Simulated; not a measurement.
# Ba2Cr2Br4, a composed functional: a self-consistent calculation at fixed positions

Program: an electronic-structure code (development build), plane waves with its own PAW datasets. The cell is a known structure type with other elements put in, at an estimated volume. It was generated, and needn't be a real material.

## Input

Lengths are in Å, energies in eV and positions fractional. Keys for the starting density, mixing and convergence are left out.

```yaml
crystal:
  lattice:
    - [4.495431, 0.0, 0.0]
    - [0.0, 5.058653, 0.0]
    - [0.0, 0.0, 9.963364]
  atoms:
    - { symbol: Ba, position: [0.25, 0.75, 0.32245] }
    - { symbol: Ba, position: [0.75, 0.25, 0.67755] }
    - { symbol: Cr, position: [0.75, 0.25, 0.0906] }
    - { symbol: Cr, position: [0.25, 0.75, 0.9094] }
    - { symbol: Br, position: [0.75, 0.75, 0.0557] }
    - { symbol: Br, position: [0.25, 0.25, 0.9443] }
    - { symbol: Br, position: [0.75, 0.25, 0.3473] }
    - { symbol: Br, position: [0.25, 0.75, 0.6527] }
kpoints:
  mp_grid: { grid: [3, 3, 1], shift: [0, 0, 0] }
magnetization:
  spin_polarized: false
scf:
  occupations: { method: fermi_dirac }
hamiltonian:
  pseudopotentials: { kind: paw }
  xc:
    exchange: pbe
    correlation: pbe
    exx: { coeff: 0.429, omega: 0.102 }
basis:
  ecutwfc: 420
```

## Result

The hybrid ran on the mesh above. Its free energy and density were then corrected to a 4×4×2 mesh, by adding the change that a PBE run showed between the two meshes.

- Free energy: -29814.5291 eV per cell, -3726.8161 eV per atom (its zero depends on the PAW datasets)
- Valence electrons: 76
- k-points at the start of the run: 4
- Spin: not polarised

Electrons near each atom are the smooth valence density's integral over a sphere (radii in Å: Ba 1.40, Cr 1.40, Br 1.40). The spheres may overlap, only waves up to 11 Å⁻¹ are summed, and the values aren't ionic charges.

| Atom | Electrons |
|---|---|
| Ba 1 | 7.33 |
| Ba 2 | 7.33 |
| Cr 3 | 13.17 |
| Cr 4 | 13.17 |
| Br 5 | 6.25 |
| Br 6 | 6.25 |
| Br 7 | 6.18 |
| Br 8 | 6.18 |

Long-wave Fourier components of the smooth valence density, as its integral over the cell times exp(-iG·r), in electrons:

| h k l | d, Å | Re | Im |
|---|---|---|---|
| 0 0 1 | 9.963 | 19.7 | 0.00 |
| 0 0 2 | 4.982 | 6.46 | 0.00 |
| 0 1 1 | 4.511 | -6.52 | 0.00 |
| 0 1 -1 | 4.511 | 6.52 | 0.00 |
| 1 0 1 | 4.098 | 12.6 | 0.00 |
| 1 0 -1 | 4.098 | -12.6 | 0.00 |
| 0 1 2 | 3.550 | -14.1 | 0.00 |
| 0 1 -2 | 3.550 | 14.1 | 0.00 |
| 1 1 0 | 3.360 | 28.3 | 0.00 |
| 1 -1 0 | 3.360 | -28.3 | 0.00 |
| 1 0 2 | 3.337 | 22.7 | 0.00 |
| 1 0 -2 | 3.337 | -22.7 | 0.00 |
| 0 0 3 | 3.321 | 14.8 | 0.00 |
| 1 1 1 | 3.184 | 3.56 | 0.00 |

This state isn't known to be the ground state.
